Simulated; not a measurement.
# Lu8Zn4Ge4, r2SCAN: a self-consistent calculation at fixed positions

Program: an electronic-structure code (development build), plane waves with its own PAW datasets. The cell is a known structure type with other elements put in, at an estimated volume. It was generated, and needn't be a real material.

## Input

Lengths are in Å, energies in eV and positions fractional. Keys for the starting density, mixing and convergence are left out.

```yaml
crystal:
  lattice:
    - [4.907439, 0.0, 0.0]
    - [-2.453719, 4.249967, 0.0]
    - [0.0, 0.0, 19.005781]
  atoms:
    - { symbol: Lu, position: [0.3333, 0.6667, 0.042] }
    - { symbol: Lu, position: [0.6667, 0.3333, 0.958] }
    - { symbol: Zn, position: [0.0, 0.0, 0.385] }
    - { symbol: Zn, position: [0.0, 0.0, 0.615] }
    - { symbol: Lu, position: [0.3333, 0.6667, 0.542] }
    - { symbol: Lu, position: [0.6667, 0.3333, 0.458] }
    - { symbol: Zn, position: [0.0, 0.0, 0.135] }
    - { symbol: Zn, position: [0.0, 0.0, 0.865] }
    - { symbol: Ge, position: [0.3333, 0.6667, 0.875] }
    - { symbol: Ge, position: [0.6667, 0.3333, 0.125] }
    - { symbol: Lu, position: [0.3333, 0.6667, 0.708] }
    - { symbol: Lu, position: [0.6667, 0.3333, 0.292] }
    - { symbol: Lu, position: [0.3333, 0.6667, 0.208] }
    - { symbol: Lu, position: [0.6667, 0.3333, 0.792] }
    - { symbol: Ge, position: [0.3333, 0.6667, 0.375] }
    - { symbol: Ge, position: [0.6667, 0.3333, 0.625] }
kpoints:
  mp_grid: { grid: [4, 4, 1], shift: [0.0, 0.0, 0.5] }
magnetization:
  spin_polarized: false
scf:
  occupations: { method: fermi_dirac }
  lower_state_search: "off"
hamiltonian:
  pseudopotentials: { kind: paw }
  xc: r2scan
basis:
  ecutwfc: 500
```

## Result

- Free energy: -148464.2484 eV per cell, -9279.0155 eV per atom (its zero depends on the PAW datasets)
- Energy extrapolated to zero smearing: -148464.0996 eV per cell
- Valence electrons: 304
- k-points at the start of the run: 7
- Spin: not polarised

Electrons near each atom are the smooth valence density's integral over a sphere (radii in Å: Lu 1.40, Zn 1.40, Ge 1.40). The spheres may overlap, only waves up to 11 Å⁻¹ are summed, and the values aren't ionic charges.

| Atom | Electrons |
|---|---|
| Lu 1 | 22.82 |
| Lu 2 | 22.82 |
| Zn 3 | 11.07 |
| Zn 4 | 11.07 |
| Lu 5 | 22.86 |
| Lu 6 | 22.86 |
| Zn 7 | 11.09 |
| Zn 8 | 11.09 |
| Ge 9 | 12.82 |
| Ge 10 | 12.82 |
| Lu 11 | 22.80 |
| Lu 12 | 22.80 |
| Lu 13 | 22.87 |
| Lu 14 | 22.87 |
| Ge 15 | 12.85 |
| Ge 16 | 12.85 |

Long-wave Fourier components of the smooth valence density, as its integral over the cell times exp(-iG·r), in electrons:

| h k l | d, Å | Re | Im |
|---|---|---|---|
| 0 0 1 | 19.006 | -2.11 | 0.00 |
| 0 0 3 | 6.335 | -5.82 | 0.00 |
| 0 0 4 | 4.751 | -4.68 | 0.00 |
| 0 1 0 | 4.250 | -63.7 | 0.00 |
| 1 0 0 | 4.250 | -63.7 | 0.00 |
| 1 -1 0 | 4.250 | -63.8 | 0.00 |
| 0 1 1 | 4.147 | -1.71 | 0.00 |
| 0 1 -1 | 4.147 | -1.74 | 0.00 |
| 1 0 1 | 4.147 | -1.74 | 0.00 |
| 1 0 -1 | 4.147 | -1.71 | 0.00 |
| 1 -1 1 | 4.147 | -1.70 | 0.00 |
| 1 -1 -1 | 4.147 | -1.75 | 0.00 |
| 0 1 2 | 3.880 | 29.7 | 0.00 |
| 0 1 -2 | 3.880 | -29.7 | 0.00 |

This state isn't known to be the ground state.
